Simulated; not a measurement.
# PdO2V2, PBE: a self-consistent calculation at fixed positions

Program: an electronic-structure code (development build), plane waves with its own PAW datasets. The cell is disordered. It was generated, and needn't be a real material.

## Input

Lengths are in Å, energies in eV and positions fractional. Keys for the starting density, mixing and convergence are left out.

```yaml
crystal:
  lattice:
    - [4.696823, -0.237474, 0.058363]
    - [-0.179679, 3.446154, -0.111844]
    - [0.478049, 9.1e-05, 3.448584]
  atoms:
    - { symbol: Pd, position: [0.644831, 0.873734, 0.35822] }
    - { symbol: O, position: [0.347669, 0.421261, 0.261698] }
    - { symbol: O, position: [0.398304, 0.754327, 0.941638] }
    - { symbol: V, position: [0.73344, 0.387387, 0.843024] }
    - { symbol: V, position: [0.127699, 0.93724, 0.57966] }
kpoints:
  mp_grid: { grid: [4, 5, 5], shift: [0.5, 0.0, 0.0] }
magnetization:
  spin_polarized: false
scf:
  occupations: { method: fermi_dirac }
  lower_state_search: "off"
hamiltonian:
  pseudopotentials: { kind: paw }
  xc: pbe
basis:
  ecutwfc: 420
```

## Result

- Free energy: -13925.3077 eV per cell, -2785.0615 eV per atom (its zero depends on the PAW datasets)
- Energy extrapolated to zero smearing: -13925.2048 eV per cell
- Valence electrons: 56
- k-points at the start of the run: 50
- Spin: not polarised

Electrons near each atom are the smooth valence density's integral over a sphere (radii in Å: Pd 1.40, O 0.95, V 1.40). The spheres may overlap, only waves up to 11 Å⁻¹ are summed, and the values aren't ionic charges.

| Atom | Electrons |
|---|---|
| Pd 1 | 18.07 |
| O 2 | 5.69 |
| O 3 | 5.74 |
| V 4 | 12.54 |
| V 5 | 12.34 |

Long-wave Fourier components of the smooth valence density, as its integral over the cell times exp(-iG·r), in electrons:

| h k l | d, Å | Re | Im |
|---|---|---|---|
| 1 0 0 | 4.628 | -9.90 | 7.27 |
| 0 0 1 | 3.442 | -7.04 | -0.91 |
| 0 1 0 | 3.433 | 6.45 | 9.06 |
| 1 0 1 | 2.978 | -3.64 | 10.7 |
| 1 -1 0 | 2.897 | 1.05 | 2.25 |
| 1 1 0 | 2.636 | 4.69 | -6.12 |
| 1 0 -1 | 2.586 | -4.08 | -6.14 |
| 0 1 -1 | 2.461 | -17.2 | -2.32 |
| 0 1 1 | 2.402 | -7.80 | -8.66 |
| 1 -1 1 | 2.350 | 7.92 | -7.81 |
| 2 0 0 | 2.314 | -9.19 | -9.88 |
| 1 1 1 | 2.162 | 14.1 | 9.73 |
| 1 -1 -1 | 2.103 | -19.9 | 5.58 |
| 2 0 1 | 2.065 | -1.09 | 9.68 |

This state isn't known to be the ground state.
